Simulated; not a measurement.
# Ir2Si2, PBE: a self-consistent calculation at fixed positions

Program: an electronic-structure code (development build), plane waves with its own PAW datasets. The cell is a crystal's, with a point defect. It was generated, and needn't be a real material.

## Input

Lengths are in Å, energies in eV and positions fractional. Keys for the starting density, mixing and convergence are left out.

```yaml
crystal:
  lattice:
    - [0.006392, 4.205425, 0.005475]
    - [3.94242, 0.006392, 0.071057]
    - [1.885513, 2.09906, -4.920108]
  atoms:
    - { symbol: Ir, position: [0.761921, 0.250802, 0.510267] }
    - { symbol: Ir, position: [0.251886, 0.736193, 0.507887] }
    - { symbol: Si, position: [0.396111, 0.388666, 0.225959] }
    - { symbol: Si, position: [0.621365, 0.641191, 0.761851] }
kpoints:
  mp_grid: { grid: [5, 5, 4], shift: [0.0, 0.0, 0.0] }
magnetization:
  spin_polarized: false
scf:
  occupations: { method: fermi_dirac }
  lower_state_search: "off"
hamiltonian:
  pseudopotentials: { kind: paw }
  xc: pbe
basis:
  ecutwfc: 420
```

## Result

- Free energy: -25143.4528 eV per cell, -6285.8632 eV per atom (its zero depends on the PAW datasets)
- Energy extrapolated to zero smearing: -25143.4346 eV per cell
- Valence electrons: 42
- k-points at the start of the run: 51
- Spin: not polarised

Electrons near each atom are the smooth valence density's integral over a sphere (radii in Å: Ir 1.40, Si 1.40). The spheres may overlap, only waves up to 11 Å⁻¹ are summed, and the values aren't ionic charges.

| Atom | Electrons |
|---|---|
| Ir 1 | 16.11 |
| Ir 2 | 16.09 |
| Si 3 | 3.71 |
| Si 4 | 3.99 |

Long-wave Fourier components of the smooth valence density, as the integral over the cell of the density times exp(-iG·r), in electrons:

| h k l | d, Å | Re | Im |
|---|---|---|---|
| 0 0 1 | 4.956 | -27.0 | 1.61 |
| 1 0 0 | 3.875 | -1.97 | 0.13 |
| 1 0 1 | 3.868 | -3.58 | 0.13 |
| 0 1 0 | 3.708 | -3.39 | 0.18 |
| 0 1 1 | 3.617 | -1.20 | 0.11 |
| 1 1 1 | 2.880 | -17.0 | 0.90 |
| 1 -1 0 | 2.871 | -17.0 | 1.70 |
| 1 0 -1 | 2.601 | 0.46 | -0.06 |
| 1 0 2 | 2.595 | 1.67 | -0.13 |
| 0 1 -1 | 2.578 | 1.42 | -0.03 |
| 1 1 0 | 2.521 | 16.3 | -0.06 |
| 1 -1 1 | 2.511 | 16.1 | -2.28 |
| 0 1 2 | 2.488 | -0.37 | 0.03 |
| 0 0 2 | 2.478 | 14.8 | -1.88 |

This state isn't known to be the ground state.
